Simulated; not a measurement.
# LuB2, PBEsol with spin-orbit coupling: a self-consistent calculation at fixed positions

Program: an electronic-structure code (development build), plane waves with its own PAW datasets. The cell is a known structure type with other elements put in, at an estimated volume. It was generated, and needn't be a real material.

## Input

Lengths are in Å, energies in eV and positions fractional. Keys for the starting density, mixing and convergence are left out.

```yaml
crystal:
  lattice:
    - [1.629031, 2.821561, 0.0]
    - [-1.629031, 2.821561, 0.0]
    - [0.0, 0.0, 3.764651]
  atoms:
    - { symbol: Lu, position: [0.0, 0.0, 0.0] }
    - { symbol: B, position: [0.3333, 0.3334, 0.5] }
    - { symbol: B, position: [0.6666, 0.6667, 0.5] }
kpoints:
  mp_grid: { grid: [6, 6, 5], shift: [0.0, 0.0, 0.0] }
magnetization:
  noncollinear: true
  spin_orbit: true
scf:
  occupations: { method: gaussian, width: 0.0877 }
hamiltonian:
  pseudopotentials: { kind: paw_fr }
  xc: pbesol
basis:
  ecutwfc: 420
```

## Result

- Free energy: -14935.7933 eV per cell, -4978.5978 eV per atom (its zero depends on the PAW datasets)
- Energy extrapolated to zero smearing: -14935.7887 eV per cell
- Valence electrons: 31
- k-points at the start of the run: 39
- Spin: spinor wavefunctions, with every site's spin moment under 0.01 μB

Electrons near each atom are the smooth valence density's integral over a sphere (radii in Å: Lu 1.40, B 1.15). The spheres may overlap, only waves up to 11 Å⁻¹ are summed, and the values aren't ionic charges.

| Atom | Electrons |
|---|---|
| Lu 1 | 23.17 |
| B 2 | 2.98 |
| B 3 | 2.98 |

Long-wave Fourier components of the smooth valence density, as its integral over the cell times exp(-iG·r), in electrons:

| h k l | d, Å | Re | Im |
|---|---|---|---|
| 0 0 1 | 3.765 | 15.6 | 0.00 |
| 0 1 0 | 2.822 | 15.3 | 0.00 |
| 1 0 0 | 2.822 | 15.3 | 0.00 |
| 1 1 0 | 2.822 | 15.3 | 0.00 |
| 0 1 1 | 2.258 | 14.8 | 0.00 |
| 0 1 -1 | 2.258 | 14.8 | 0.00 |
| 1 0 1 | 2.258 | 14.8 | 0.00 |
| 1 0 -1 | 2.258 | 14.8 | 0.00 |
| 1 1 1 | 2.258 | 14.8 | 0.00 |
| 1 1 -1 | 2.258 | 14.8 | 0.00 |
| 0 0 2 | 1.882 | 12.4 | 0.00 |
| 1 -1 0 | 1.629 | 9.91 | 0.00 |
| 1 2 0 | 1.629 | 9.91 | 0.00 |
| 2 1 0 | 1.629 | 9.91 | 0.00 |

This state isn't known to be the ground state.
